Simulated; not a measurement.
# Na2Al2H8, r2SCAN: a self-consistent calculation at fixed positions

Program: an electronic-structure code (development build), plane waves with its own PAW datasets. The cell is a known structure type with other elements put in, at an estimated volume, with no exact symmetry. It was generated, and needn't be a real material.

## Input

Lengths are in Å, energies in eV and positions fractional. Keys for the starting density, mixing and convergence are left out.

```yaml
crystal:
  lattice:
    - [-0.00125803, 4.90599887, 0.00125396]
    - [4.89992213, -0.00125803, -0.05153848]
    - [2.50567146, 2.45100011, -5.38133812]
  atoms:
    - { symbol: Na, position: [0.368322, 0.137591, 0.751953] }
    - { symbol: Na, position: [0.616026, 0.875227, 0.248677] }
    - { symbol: Al, position: [0.878914, 0.640175, 0.735294] }
    - { symbol: Al, position: [0.128667, 0.390545, 0.248652] }
    - { symbol: H, position: [0.631697, 0.302151, 0.922321] }
    - { symbol: H, position: [0.810512, 0.451734, 0.410918] }
    - { symbol: H, position: [0.941857, 0.79511, 0.922541] }
    - { symbol: H, position: [0.285884, 0.130655, 0.420407] }
    - { symbol: H, position: [0.368395, 0.697072, 0.082907] }
    - { symbol: H, position: [0.197037, 0.565217, 0.580524] }
    - { symbol: H, position: [0.053606, 0.222199, 0.083675] }
    - { symbol: H, position: [0.724806, 0.862376, 0.584485] }
kpoints:
  mp_grid: { grid: [4, 4, 4], shift: [0.0, 0.0, 0.5] }
magnetization:
  spin_polarized: false
scf:
  occupations: { method: fermi_dirac }
  lower_state_search: "off"
hamiltonian:
  pseudopotentials: { kind: paw }
  xc: r2scan
basis:
  ecutwfc: 500
```

## Result

- Free energy: -4187.8175 eV per cell, -348.9848 eV per atom (its zero depends on the PAW datasets)
- Energy extrapolated to zero smearing: -4187.8175 eV per cell
- Valence electrons: 32
- k-points at the start of the run: 32
- Spin: not polarised

Electrons near each atom are the smooth valence density's integral over a sphere (radii in Å: Na 1.40, Al 1.40, H 0.66). The spheres may overlap, only waves up to 11 Å⁻¹ are summed, and the values aren't ionic charges.

| Atom | Electrons |
|---|---|
| Na 1 | 8.27 |
| Na 2 | 8.28 |
| Al 3 | 2.36 |
| Al 4 | 2.37 |
| H 5 | 0.69 |
| H 6 | 0.72 |
| H 7 | 0.68 |
| H 8 | 0.69 |
| H 9 | 0.73 |
| H 10 | 0.72 |
| H 11 | 0.69 |
| H 12 | 0.74 |

Long-wave Fourier components of the smooth valence density, as the integral over the cell of the density times exp(-iG·r), in electrons:

| h k l | d, Å | Re | Im |
|---|---|---|---|
| 0 0 1 | 5.355 | 0.09 | -0.09 |
| 0 1 1 | 4.491 | 8.60 | -0.41 |
| 1 0 0 | 4.461 | -8.08 | -0.55 |
| 1 0 1 | 4.460 | 7.71 | 0.50 |
| 0 1 0 | 4.420 | 7.71 | -0.16 |
| 1 -1 0 | 3.467 | 0.48 | 0.02 |
| 1 1 1 | 3.466 | -0.70 | 0.05 |
| 1 -1 -1 | 2.931 | -13.9 | -1.23 |
| 1 1 2 | 2.929 | 14.1 | 0.14 |
| 0 1 2 | 2.915 | -6.92 | 0.46 |
| 1 -1 1 | 2.891 | 14.0 | 1.44 |
| 1 1 0 | 2.890 | -13.9 | -0.01 |
| 1 0 -1 | 2.887 | -7.81 | -0.44 |
| 1 0 2 | 2.886 | 7.96 | 0.33 |

This state isn't known to be the ground state.
